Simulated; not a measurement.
# I2Cd4As6, r2SCAN: a self-consistent calculation at fixed positions

Program: an electronic-structure code (development build), plane waves with its own PAW datasets. The cell is strained, with displaced atoms. It was generated, and needn't be a real material. It carries a charge of -2 e.

## Input

Lengths are in Å, energies in eV and positions fractional. Keys for the starting density, mixing and convergence are left out.

```yaml
crystal:
  lattice:
    - [4.178987, 4.804739, -0.020554]
    - [4.185935, -4.810848, -0.08932]
    - [1.559004, -0.057079, -7.866119]
  atoms:
    - { symbol: I, position: [0.61178, 0.888463, 0.980759] }
    - { symbol: I, position: [0.852486, 0.61177, 0.473415] }
    - { symbol: Cd, position: [0.159521, 0.810356, 0.037137] }
    - { symbol: Cd, position: [0.835378, 0.132041, 0.502126] }
    - { symbol: Cd, position: [0.640128, 0.349119, 0.92231] }
    - { symbol: Cd, position: [0.38181, 0.633599, 0.42043] }
    - { symbol: As, position: [0.142984, 0.111764, 0.664172] }
    - { symbol: As, position: [0.055604, 0.156535, 0.178087] }
    - { symbol: As, position: [0.046323, 0.396651, 0.993325] }
    - { symbol: As, position: [0.469397, 0.029923, 0.463045] }
    - { symbol: As, position: [0.441776, 0.32228, 0.231377] }
    - { symbol: As, position: [0.325341, 0.401048, 0.756147] }
kpoints:
  mp_grid: { grid: [3, 3, 3], shift: [0.5, 0.5, 0.0] }
magnetization:
  spin_polarized: false
scf:
  occupations: { method: cold, width: 0.0982 }
  lower_state_search: "off"
hamiltonian:
  pseudopotentials: { kind: paw }
  xc: r2scan
total_charge: -2
basis:
  ecutwfc: 500
```

## Result

- Free energy: -77295.5870 eV per cell, -6441.2989 eV per atom (its zero depends on the PAW datasets)
- Energy extrapolated to zero smearing: -77295.5868 eV per cell
- Valence electrons: 206
- k-points at the start of the run: 14
- Spin: not polarised

Electrons near each atom are the smooth valence density's integral over a sphere (radii in Å: I 1.40, Cd 1.40, As 1.40). The spheres may overlap, only waves up to 11 Å⁻¹ are summed, and the values aren't ionic charges.

| Atom | Electrons |
|---|---|
| I 1 | 15.21 |
| I 2 | 15.19 |
| Cd 3 | 18.75 |
| Cd 4 | 18.96 |
| Cd 5 | 18.87 |
| Cd 6 | 18.78 |
| As 7 | 14.24 |
| As 8 | 14.65 |
| As 9 | 14.75 |
| As 10 | 14.27 |
| As 11 | 14.15 |
| As 12 | 14.32 |

Long-wave Fourier components of the smooth valence density, as the integral over the cell of the density times exp(-iG·r), in electrons:

| h k l | d, Å | Re | Im |
|---|---|---|---|
| 0 0 1 | 7.844 | 1.15 | -8.10 |
| 1 0 0 | 6.237 | -6.18 | -15.0 |
| 0 1 0 | 6.228 | -0.26 | -29.1 |
| 0 1 1 | 5.330 | 1.67 | -6.42 |
| 1 0 1 | 5.279 | 3.60 | -6.32 |
| 1 -1 0 | 4.807 | 3.16 | 10.5 |
| 1 0 -1 | 4.562 | 10.2 | -9.40 |
| 0 1 -1 | 4.524 | -18.2 | 0.81 |
| 1 -1 -1 | 4.125 | -8.81 | -18.6 |
| 1 1 0 | 4.092 | 16.7 | -1.09 |
| 1 -1 1 | 4.073 | -5.79 | -7.70 |
| 1 1 1 | 3.982 | 0.21 | -2.75 |
| 0 0 2 | 3.922 | 56.4 | 10.5 |
| 0 1 2 | 3.601 | 0.26 | 4.85 |

This state isn't known to be the ground state.
